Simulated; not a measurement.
# Cu2Ga2Se4, PBEsol +U with spin-orbit coupling: a self-consistent calculation at fixed positions

Program: an electronic-structure code (development build), plane waves with its own PAW datasets. The cell is a known structure type with other elements put in, at an estimated volume. It was generated, and needn't be a real material.

## Input

Lengths are in Å, energies in eV and positions fractional. Keys for the starting density, mixing and convergence are left out.

```yaml
crystal:
  lattice:
    - [0.0, 5.580133, 0.0]
    - [5.580133, 0.0, 0.0]
    - [2.790067, 2.790067, -5.617516]
  atoms:
    - { symbol: Cu, position: [0.0, 0.0, 0.0], spin: 1, spin_axis: [0.40643, 0.40643, -0.81831] }
    - { symbol: Cu, position: [0.75, 0.25, 0.5], spin: 1, spin_axis: [0.40643, 0.40643, -0.81831] }
    - { symbol: Ga, position: [0.5, 0.5, 0.0] }
    - { symbol: Ga, position: [0.25, 0.75, 0.5] }
    - { symbol: Se, position: [0.375, 0.339, 0.75] }
    - { symbol: Se, position: [0.661, 0.125, 0.25] }
    - { symbol: Se, position: [0.875, 0.911, 0.75] }
    - { symbol: Se, position: [0.089, 0.625, 0.25] }
kpoints:
  mp_grid: { grid: [4, 4, 3], shift: [0.5, 0.5, 0.0] }
magnetization:
  noncollinear: true
  spin_orbit: true
scf:
  occupations: { method: gaussian, width: 0.2312 }
hamiltonian:
  pseudopotentials: { kind: paw_fr }
  xc: pbesol
  hubbard:
    projectors: all-electron-ortho-atomic
    sites: [{ species: Cu, l: d, u_eff: 3.16 }]
basis:
  ecutwfc: 420
```

## Result

- Free energy: -42364.8570 eV per cell, -5295.6071 eV per atom (its zero depends on the PAW datasets)
- Energy extrapolated to zero smearing: -42364.8568 eV per cell
- Valence electrons: 128
- k-points at the start of the run: 26
- Spin: spinor wavefunctions, with every site's spin moment under 0.01 μB

Electrons near each atom are the smooth valence density's integral over a sphere (radii in Å: Cu 1.40, Ga 1.40, Se 1.40). The spheres may overlap, only waves up to 11 Å⁻¹ are summed, and the values aren't ionic charges.

| Atom | Electrons |
|---|---|
| Cu 1 | 18.90 |
| Cu 2 | 18.90 |
| Ga 3 | 11.87 |
| Ga 4 | 11.87 |
| Se 5 | 15.16 |
| Se 6 | 15.16 |
| Se 7 | 15.16 |
| Se 8 | 15.16 |

Eigenvalues of the Hubbard occupation matrices (spin and orbital together):

- Cu 1 3d: 0.98 0.98 0.98 0.98 0.98 0.98 0.98 0.98 0.99 0.99
- Cu 2 3d: 0.98 0.98 0.98 0.98 0.98 0.98 0.98 0.98 0.99 0.99

Long-wave Fourier components of the smooth valence density, as its integral over the cell times exp(-iG·r), in electrons:

| h k l | d, Å | Re | Im |
|---|---|---|---|
| 0 1 1 | 4.998 | 10.4 | 10.4 |
| 1 0 1 | 4.998 | 10.4 | -10.4 |
| 0 1 0 | 4.998 | 10.4 | -10.4 |
| 1 0 0 | 4.998 | 10.4 | 10.4 |
| 1 1 2 | 3.229 | 48.8 | -44.3 |
| 1 -1 1 | 3.229 | 48.9 | 44.4 |
| 1 -1 -1 | 3.229 | 48.9 | -44.4 |
| 1 1 0 | 3.229 | 48.9 | 44.3 |
| 0 1 2 | 3.110 | 2.18 | -2.18 |
| 1 0 2 | 3.110 | 2.18 | 2.18 |
| 0 1 -1 | 3.110 | 2.18 | 2.18 |
| 1 0 -1 | 3.110 | 2.18 | -2.18 |
| 0 0 2 | 2.809 | 4.13 | 0.00 |
| 0 2 1 | 2.790 | 6.18 | 0.00 |

This state isn't known to be the ground state.
